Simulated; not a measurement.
# RbS, a composed functional: a self-consistent calculation at fixed positions

Program: an electronic-structure code (development build), plane waves with its own PAW datasets. The cell is strained, with displaced atoms. It was generated, and needn't be a real material.

## Input

Lengths are in Å, energies in eV and positions fractional. Keys for the starting density, mixing and convergence are left out.

```yaml
crystal:
  lattice:
    - [4.639352, 0.001402, -0.001442]
    - [1.638929, 4.355527, 0.001268]
    - [1.636657, 1.138414, 4.206374]
  atoms:
    - { symbol: Rb, position: [0.022682, 0.044343, 0.984379] }
    - { symbol: S, position: [0.501636, 0.504138, 0.561241] }
kpoints:
  mp_grid: { grid: [3, 3, 3], shift: [0, 0, 0] }
magnetization:
  spin_polarized: false
scf:
  occupations: { method: gaussian, width: 0.0815 }
hamiltonian:
  pseudopotentials: { kind: paw }
  xc:
    exchange: pbe
    correlation: pbe
    exx: { coeff: 0.203, omega: 0.275 }
basis:
  ecutwfc: 420
```

## Result

The hybrid ran on the mesh above. Its free energy and density were then corrected to a 4×4×4 mesh, by adding the change that a PBE run showed between the two meshes.

- Free energy: -4171.9880 eV per cell, -2085.9940 eV per atom (its zero depends on the PAW datasets)
- Valence electrons: 15
- k-points at the start of the run: 14
- Spin: not polarised

Electrons near each atom are the smooth valence density's integral over a sphere (radii in Å: Rb 1.40, S 1.32). The spheres may overlap, only waves up to 11 Å⁻¹ are summed, and the values aren't ionic charges.

| Atom | Electrons |
|---|---|
| Rb 1 | 7.45 |
| S 2 | 5.00 |

Long-wave Fourier components of the smooth valence density, as the integral over the cell of the density times exp(-iG·r), in electrons:

| h k l | d, Å | Re | Im |
|---|---|---|---|
| 0 0 1 | 4.206 | 2.03 | 2.08 |
| 0 1 0 | 4.204 | 1.55 | -1.49 |
| 1 0 0 | 4.193 | 1.71 | -0.78 |
| 1 1 1 | 3.505 | 1.63 | -0.19 |
| 0 1 1 | 3.460 | 7.83 | -2.19 |
| 1 1 0 | 3.453 | 7.73 | -2.10 |
| 1 0 1 | 3.450 | 7.90 | -1.48 |
| 0 1 -1 | 2.647 | 4.99 | -0.61 |
| 1 0 -1 | 2.646 | 5.12 | -0.14 |
| 1 -1 0 | 2.644 | 5.30 | 0.50 |
| 1 1 2 | 2.282 | 3.52 | -1.61 |
| 1 2 1 | 2.282 | 3.41 | -2.07 |
| 2 1 1 | 2.276 | 3.58 | -1.74 |
| 1 1 -1 | 2.240 | 1.16 | -1.64 |

This state isn't known to be the ground state.
